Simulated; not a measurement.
# Al2W2O8, LDA: a self-consistent calculation at fixed positions

Program: an electronic-structure code (development build), plane waves with its own PAW datasets. The cell is strained, with displaced atoms. It was generated, and needn't be a real material.

## Input

Lengths are in Å, energies in eV and positions fractional. Keys for the starting density, mixing and convergence are left out.

```yaml
crystal:
  lattice:
    - [4.644067, 2.887006, 0.025643]
    - [4.575972, -2.778758, -0.022948]
    - [0.183123, -0.03648, -4.565905]
  atoms:
    - { symbol: Al, position: [0.265008, 0.245908, 0.506359] }
    - { symbol: Al, position: [0.753957, 0.736393, 0.489451] }
    - { symbol: W, position: [0.761224, 0.242238, 0.006481] }
    - { symbol: W, position: [0.235375, 0.767869, 0.015953] }
    - { symbol: O, position: [0.38857, 0.904433, 0.70914] }
    - { symbol: O, position: [0.086872, 0.595893, 0.276907] }
    - { symbol: O, position: [0.605315, 0.090101, 0.298263] }
    - { symbol: O, position: [0.914364, 0.392198, 0.695725] }
    - { symbol: O, position: [0.112383, 0.12519, 0.222035] }
    - { symbol: O, position: [0.886693, 0.896639, 0.786373] }
    - { symbol: O, position: [0.386953, 0.408904, 0.808006] }
    - { symbol: O, position: [0.598795, 0.609636, 0.194175] }
kpoints:
  mp_grid: { grid: [4, 4, 4], shift: [0.5, 0.0, 0.0] }
magnetization:
  spin_polarized: false
scf:
  occupations: { method: fermi_dirac }
  lower_state_search: "off"
hamiltonian:
  pseudopotentials: { kind: paw }
  xc: lda
basis:
  ecutwfc: 420
```

## Result

- Free energy: -25737.9603 eV per cell, -2144.8300 eV per atom (its zero depends on the PAW datasets)
- Energy extrapolated to zero smearing: -25737.9537 eV per cell
- Valence electrons: 82
- k-points at the start of the run: 32
- Spin: not polarised

Electrons near each atom are the smooth valence density's integral over a sphere (radii in Å: Al 1.40, W 1.40, O 0.95). The spheres may overlap, only waves up to 11 Å⁻¹ are summed, and the values aren't ionic charges.

| Atom | Electrons |
|---|---|
| Al 1 | 3.86 |
| Al 2 | 3.68 |
| W 3 | 13.27 |
| W 4 | 13.50 |
| O 5 | 5.82 |
| O 6 | 5.86 |
| O 7 | 5.84 |
| O 8 | 5.82 |
| O 9 | 5.81 |
| O 10 | 5.78 |
| O 11 | 5.78 |
| O 12 | 5.83 |

Long-wave Fourier components of the smooth valence density, as its integral over the cell times exp(-iG·r), in electrons:

| h k l | d, Å | Re | Im |
|---|---|---|---|
| 1 0 0 | 4.878 | 2.23 | -0.55 |
| 0 1 0 | 4.773 | 1.40 | -0.29 |
| 1 1 0 | 4.605 | 14.7 | -0.82 |
| 0 0 1 | 4.566 | 17.6 | -1.64 |
| 0 1 1 | 3.359 | -0.06 | 1.07 |
| 1 0 1 | 3.344 | 0.27 | -0.45 |
| 1 0 -1 | 3.322 | 0.13 | -0.44 |
| 1 1 1 | 3.309 | 19.2 | 0.82 |
| 0 1 -1 | 3.243 | -0.28 | 0.45 |
| 1 1 -1 | 3.179 | 19.6 | 0.28 |
| 1 -1 0 | 2.832 | -12.6 | 1.18 |
| 2 1 0 | 2.727 | -1.93 | 0.24 |
| 1 2 0 | 2.672 | -0.28 | 0.35 |
| 2 0 0 | 2.439 | -2.94 | -0.01 |

This state isn't known to be the ground state.
